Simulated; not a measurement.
# Ca4OSb2, r2SCAN: a self-consistent calculation at fixed positions

Program: an electronic-structure code (development build), plane waves with its own PAW datasets. The cell matches entry 7221475 of the Crystallography Open Database, at 1.048 times its volume per atom.

## Input

Lengths are in Å, energies in eV and positions fractional. Keys for the starting density, mixing and convergence are left out.

```yaml
crystal:
  lattice:
    - [0.0, 4.749874, 0.0]
    - [4.749874, 0.0, 0.0]
    - [2.374937, 2.374937, -8.298315]
  atoms:
    - { symbol: Ca, position: [0.5, 0.0, 0.0] }
    - { symbol: Ca, position: [0.0, 0.5, 0.0] }
    - { symbol: Ca, position: [0.3332, 0.3332, 0.3336] }
    - { symbol: Ca, position: [0.6668, 0.6668, 0.6664] }
    - { symbol: O, position: [0.5, 0.5, 0.0] }
    - { symbol: Sb, position: [0.1387, 0.1387, 0.7226] }
    - { symbol: Sb, position: [0.8613, 0.8613, 0.2774] }
kpoints:
  mp_grid: { grid: [4, 4, 2], shift: [0.0, 0.0, 0.5] }
magnetization:
  spin_polarized: false
scf:
  occupations: { method: methfessel_paxton, width: 0.0308 }
  lower_state_search: "off"
hamiltonian:
  pseudopotentials: { kind: paw }
  xc: r2scan
basis:
  ecutwfc: 500
```

## Result

- Free energy: -20863.8646 eV per cell, -2980.5521 eV per atom (its zero depends on the PAW datasets)
- Energy extrapolated to zero smearing: -20863.8646 eV per cell
- Valence electrons: 76
- k-points at the start of the run: 10
- Spin: not polarised

Electrons near each atom are the smooth valence density's integral over a sphere (radii in Å: Ca 1.40, O 0.95, Sb 1.40). The spheres may overlap, only waves up to 11 Å⁻¹ are summed, and the values aren't ionic charges.

| Atom | Electrons |
|---|---|
| Ca 1 | 8.51 |
| Ca 2 | 8.51 |
| Ca 3 | 8.31 |
| Ca 4 | 8.31 |
| O 5 | 5.65 |
| Sb 6 | 13.25 |
| Sb 7 | 13.25 |

Long-wave Fourier components of the smooth valence density, as its integral over the cell times exp(-iG·r), in electrons:

| h k l | d, Å | Re | Im |
|---|---|---|---|
| 0 0 1 | 8.298 | 10.1 | 0.00 |
| 0 1 0 | 4.566 | 2.46 | 0.00 |
| 0 1 1 | 4.566 | 2.46 | 0.00 |
| 1 0 0 | 4.566 | 2.46 | 0.00 |
| 1 0 1 | 4.566 | 2.46 | 0.00 |
| 0 0 2 | 4.149 | -8.76 | 0.00 |
| 0 1 2 | 3.604 | -10.2 | 0.00 |
| 0 1 -1 | 3.604 | -10.2 | 0.00 |
| 1 0 2 | 3.604 | -10.2 | 0.00 |
| 1 0 -1 | 3.604 | -10.2 | 0.00 |
| 1 1 1 | 3.359 | 24.4 | 0.00 |
| 1 -1 0 | 3.359 | 24.4 | 0.00 |
| 1 1 0 | 3.113 | -15.7 | 0.00 |
| 1 1 2 | 3.113 | -15.7 | 0.00 |

This state isn't known to be the ground state.
